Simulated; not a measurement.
# CHf, r2SCAN: a self-consistent calculation at fixed positions

Program: an electronic-structure code (development build), plane waves with its own PAW datasets. The cell is a known structure type with other elements put in, at an estimated volume. It was generated, and needn't be a real material.

## Input

Lengths are in Å, energies in eV and positions fractional. Keys for the starting density, mixing and convergence are left out.

```yaml
crystal:
  lattice:
    - [0.0, 2.378767, 2.378767]
    - [2.378767, 0.0, 2.378767]
    - [2.378767, 2.378767, 0.0]
  atoms:
    - { symbol: C, position: [0.0, 0.0, 0.0] }
    - { symbol: Hf, position: [0.5, 0.5, 0.5] }
kpoints:
  mp_grid: { grid: [7, 7, 7], shift: [0.0, 0.0, 0.0] }
magnetization:
  spin_polarized: false
scf:
  occupations: { method: fermi_dirac, width: 0.1416 }
  lower_state_search: "off"
hamiltonian:
  pseudopotentials: { kind: paw }
  xc: r2scan
basis:
  ecutwfc: 500
```

## Result

- Free energy: -15986.8042 eV per cell, -7993.4021 eV per atom (its zero depends on the PAW datasets)
- Energy extrapolated to zero smearing: -15986.7949 eV per cell
- Valence electrons: 30
- k-points at the start of the run: 20
- Spin: not polarised

Electrons near each atom are the smooth valence density's integral over a sphere (radii in Å: C 1.06, Hf 1.40). The spheres may overlap, only waves up to 11 Å⁻¹ are summed, and the values aren't ionic charges.

| Atom | Electrons |
|---|---|
| C 1 | 3.83 |
| Hf 2 | 24.06 |

Long-wave Fourier components of the smooth valence density, as its integral over the cell times exp(-iG·r), in electrons:

| h k l | d, Å | Re | Im |
|---|---|---|---|
| 0 0 1 | 2.747 | -14.1 | 0.00 |
| 0 1 0 | 2.747 | -14.1 | 0.00 |
| 1 0 0 | 2.747 | -14.1 | 0.00 |
| 1 1 1 | 2.747 | -14.1 | 0.00 |
| 0 1 1 | 2.379 | 16.3 | 0.00 |
| 1 0 1 | 2.379 | 16.3 | 0.00 |
| 1 1 0 | 2.379 | 16.3 | 0.00 |
| 0 1 -1 | 1.682 | 10.2 | 0.00 |
| 1 0 -1 | 1.682 | 10.2 | 0.00 |
| 1 1 2 | 1.682 | 10.2 | 0.00 |
| 1 2 1 | 1.682 | 10.2 | 0.00 |
| 1 -1 0 | 1.682 | 10.2 | 0.00 |
| 2 1 1 | 1.682 | 10.2 | 0.00 |
| 0 1 2 | 1.435 | -6.88 | 0.00 |

This state isn't known to be the ground state.
